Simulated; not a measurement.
# Fe2Sb4Tm4, r2SCAN +U: a self-consistent calculation at fixed positions

Program: an electronic-structure code (development build), plane waves with its own PAW datasets. The cell is a known structure type with other elements put in, then strained and with its atoms displaced. It was generated, and needn't be a real material.

## Input

Lengths are in Å, energies in eV and positions fractional. Keys for the starting density, mixing and convergence are left out.

```yaml
crystal:
  lattice:
    - [-0.020588, 4.549114, 0.014281]
    - [5.711685, -2.300548, -0.012773]
    - [-0.528454, 2.246891, -9.429331]
  atoms:
    - { symbol: Fe, position: [0.245665, 0.902983, 0.371896], spin: 4.0 }
    - { symbol: Fe, position: [0.734621, 0.090087, 0.626555], spin: -4.0 }
    - { symbol: Sb, position: [0.35926, 0.267632, 0.567285] }
    - { symbol: Sb, position: [0.6371, 0.722064, 0.440617] }
    - { symbol: Sb, position: [0.498041, 0.876393, 0.886652] }
    - { symbol: Sb, position: [0.504127, 0.13193, 0.123902] }
    - { symbol: Tm, position: [0.975935, 0.670447, 0.673822], spin: 2.0 }
    - { symbol: Tm, position: [0.002459, 0.337202, 0.31917], spin: -2.0 }
    - { symbol: Tm, position: [0.176915, 0.25988, 0.890124], spin: 2.0 }
    - { symbol: Tm, position: [0.818469, 0.735944, 0.106007], spin: -2.0 }
kpoints:
  mp_grid: { grid: [4, 3, 2], shift: [0.0, 0.5, 0.5] }
magnetization:
  spin_polarized: true
scf:
  occupations: { method: fermi_dirac }
hamiltonian:
  pseudopotentials: { kind: paw }
  xc: r2scan
  hubbard:
    projectors: all-electron-ortho-atomic
    sites:
      - { species: Fe, l: d, u_eff: 5.02 }
      - { species: Tm, l: f, u_eff: 4.31 }
basis:
  ecutwfc: 500
```

## Result

- Free energy: -86659.6017 eV per cell, -8665.9602 eV per atom (its zero depends on the PAW datasets)
- Energy extrapolated to zero smearing: -86659.5065 eV per cell
- Valence electrons: 184
- k-points at the start of the run: 12
- Spin: collinear
- Total spin moment of the cell: about -0.1 μB

Electrons near each atom are the smooth valence density's integral over a sphere (radii in Å: Fe 1.40, Sb 1.40, Tm 1.40). The spheres may overlap, only waves up to 11 Å⁻¹ are summed, and the values aren't ionic charges. The spin moments are the program's own, from other spheres that don't overlap.

| Atom | Electrons | Spin moment, μB |
|---|---|---|
| Fe 1 | 15.47 | 2.82 |
| Fe 2 | 15.48 | -2.86 |
| Sb 3 | 13.41 | 0.00 |
| Sb 4 | 13.41 | 0.00 |
| Sb 5 | 13.38 | 0.01 |
| Sb 6 | 13.38 | -0.01 |
| Tm 7 | 20.92 | 1.08 |
| Tm 8 | 20.92 | -1.10 |
| Tm 9 | 20.91 | 1.11 |
| Tm 10 | 20.90 | -1.13 |

Long-wave Fourier components of the smooth valence density, as its integral over the cell times exp(-iG·r), in electrons:

| h k l | d, Å | Re | Im |
|---|---|---|---|
| 0 0 1 | 9.437 | -11.9 | -0.16 |
| 0 1 0 | 5.693 | 14.7 | 0.39 |
| 0 1 -1 | 4.995 | 2.96 | -2.49 |
| 0 1 1 | 4.762 | 8.17 | 0.54 |
| 0 0 2 | 4.718 | 2.26 | -1.81 |
| 1 -1 1 | 4.148 | 10.2 | 5.11 |
| 1 0 0 | 4.132 | 15.0 | 2.64 |
| 1 -1 0 | 4.123 | 4.06 | -2.72 |
| 1 0 1 | 4.087 | -0.26 | -1.67 |
| 0 1 -2 | 3.733 | -5.99 | 3.17 |
| 1 0 -1 | 3.542 | -11.2 | 0.27 |
| 0 1 2 | 3.540 | 23.0 | 3.05 |
| 1 -1 2 | 3.538 | -16.2 | -0.97 |
| 1 -1 -1 | 3.492 | 16.4 | -1.11 |

This state isn't known to be the ground state. An open f shell has many self-consistent states, and a run often ends in a higher one.
